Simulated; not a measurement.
# Pt4Ge4, r2SCAN: a self-consistent calculation at fixed positions

Program: an electronic-structure code (development build), plane waves with its own PAW datasets. The cell is strained, with displaced atoms. It was generated, and needn't be a real material.

## Input

Lengths are in Å, energies in eV and positions fractional. Keys for the starting density, mixing and convergence are left out.

```yaml
crystal:
  lattice:
    - [6.31565, 0.019942, -0.045339]
    - [0.018776, 5.675637, 0.122062]
    - [-0.027562, 0.078812, 3.81456]
  atoms:
    - { symbol: Pt, position: [0.189037, 0.018553, 0.233931] }
    - { symbol: Pt, position: [0.801898, 0.028028, 0.713168] }
    - { symbol: Pt, position: [0.68952, 0.521293, 0.745277] }
    - { symbol: Pt, position: [0.290801, 0.502795, 0.231886] }
    - { symbol: Ge, position: [0.589401, 0.191262, 0.265399] }
    - { symbol: Ge, position: [0.416612, 0.821404, 0.768956] }
    - { symbol: Ge, position: [0.082228, 0.304374, 0.662287] }
    - { symbol: Ge, position: [0.941162, 0.66857, 0.243837] }
kpoints:
  mp_grid: { grid: [3, 3, 5], shift: [0.0, 0.5, 0.0] }
magnetization:
  spin_polarized: false
scf:
  occupations: { method: fermi_dirac }
  lower_state_search: "off"
hamiltonian:
  pseudopotentials: { kind: paw }
  xc: r2scan
basis:
  ecutwfc: 500
```

## Result

- Free energy: -67361.5010 eV per cell, -8420.1876 eV per atom (its zero depends on the PAW datasets)
- Energy extrapolated to zero smearing: -67361.4583 eV per cell
- Valence electrons: 128
- k-points at the start of the run: 23
- Spin: not polarised

Electrons near each atom are the smooth valence density's integral over a sphere (radii in Å: Pt 1.40, Ge 1.40). The spheres may overlap, only waves up to 11 Å⁻¹ are summed, and the values aren't ionic charges.

| Atom | Electrons |
|---|---|
| Pt 1 | 17.16 |
| Pt 2 | 17.15 |
| Pt 3 | 17.09 |
| Pt 4 | 17.20 |
| Ge 5 | 13.12 |
| Ge 6 | 13.08 |
| Ge 7 | 13.33 |
| Ge 8 | 13.12 |

Long-wave Fourier components of the smooth valence density, as its integral over the cell times exp(-iG·r), in electrons:

| h k l | d, Å | Re | Im |
|---|---|---|---|
| 1 0 0 | 6.315 | 2.23 | -1.56 |
| 0 1 0 | 5.672 | -0.57 | -3.43 |
| 1 1 0 | 4.234 | 3.13 | -1.71 |
| 1 -1 0 | 4.205 | 0.70 | 2.48 |
| 0 0 1 | 3.812 | -5.63 | -1.82 |
| 1 0 -1 | 3.285 | 20.5 | 0.60 |
| 1 0 1 | 3.242 | -30.3 | -7.79 |
| 0 1 1 | 3.227 | -2.91 | 9.99 |
| 2 0 0 | 3.158 | -13.9 | -5.48 |
| 0 1 -1 | 3.104 | 1.42 | 5.00 |
| 1 -1 -1 | 2.884 | 27.2 | -7.68 |
| 1 1 1 | 2.864 | 33.5 | 1.76 |
| 0 2 0 | 2.836 | 15.2 | -10.2 |
| 1 1 -1 | 2.803 | -27.7 | -2.21 |

This state isn't known to be the ground state.
